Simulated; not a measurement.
# TiO2H, a composed functional: a self-consistent calculation at fixed positions

Program: an electronic-structure code (development build), plane waves with its own PAW datasets. The cell is a known structure type with other elements put in, at an estimated volume. It was generated, and needn't be a real material.

## Input

Lengths are in Å, energies in eV and positions fractional. Keys for the starting density, mixing and convergence are left out.

```yaml
crystal:
  lattice:
    - [2.923606, 0.0, 0.0]
    - [-1.461803, 2.53192, 0.0]
    - [-1.461803, 0.843973, 4.559893]
  atoms:
    - { symbol: Ti, position: [0.0, 0.0, 0.0], spin: 1.0 }
    - { symbol: O, position: [0.4051, 0.5949, 0.2153], spin: 0.0 }
    - { symbol: O, position: [0.5949, 0.4051, 0.7847], spin: 0.0 }
    - { symbol: H, position: [0.5, 0.5, 0.5], spin: 0.0 }
kpoints:
  mp_grid: { grid: [7, 7, 4], shift: [0, 0, 0] }
magnetization:
  spin_polarized: true
scf:
  occupations: { method: fermi_dirac }
hamiltonian:
  pseudopotentials: { kind: paw }
  xc:
    exchange: pbe
    correlation: pbe
    exx: { coeff: 0.339, omega: 0.288 }
basis:
  ecutwfc: 420
```

## Result

- Free energy: -3652.6630 eV per cell, -913.1657 eV per atom (its zero depends on the PAW datasets)
- Energy extrapolated to zero smearing: -3652.6630 eV per cell
- Valence electrons: 25
- k-points at the start of the run: 60
- Spin: collinear
- Total spin moment of the cell: about 1.0 μB

Electrons near each atom are the smooth valence density's integral over a sphere (radii in Å: Ti 1.40, O 0.95, H 0.66). The spheres may overlap, only waves up to 11 Å⁻¹ are summed, and the values aren't ionic charges. The spin moments are the program's own, from other spheres that don't overlap.

| Atom | Electrons | Spin moment, μB |
|---|---|---|
| Ti 1 | 12.26 | 0.67 |
| O 2 | 5.94 | 0.00 |
| O 3 | 5.94 | 0.00 |
| H 4 | 0.65 | 0.02 |

Long-wave Fourier components of the smooth valence density, as its integral over the cell times exp(-iG·r), in electrons:

| h k l | d, Å | Re | Im |
|---|---|---|---|
| 0 0 1 | 4.560 | 10.9 | 0.00 |
| 0 1 0 | 2.490 | -0.68 | 0.00 |
| 1 0 0 | 2.490 | -0.68 | 0.00 |
| 1 -1 -1 | 2.490 | -0.69 | 0.00 |
| 0 1 1 | 2.374 | 9.12 | 0.00 |
| 1 0 -1 | 2.374 | 9.12 | 0.00 |
| 1 -1 0 | 2.374 | 9.12 | 0.00 |
| 0 0 2 | 2.280 | -0.66 | 0.00 |
| 1 0 1 | 2.035 | 0.61 | 0.00 |
| 0 1 -1 | 2.035 | 0.61 | 0.00 |
| 1 -1 -2 | 2.035 | 0.61 | 0.00 |
| 0 1 2 | 1.858 | 9.57 | 0.00 |
| 1 0 -2 | 1.858 | 9.57 | 0.00 |
| 1 -1 1 | 1.858 | 9.57 | 0.00 |

This state isn't known to be the ground state.
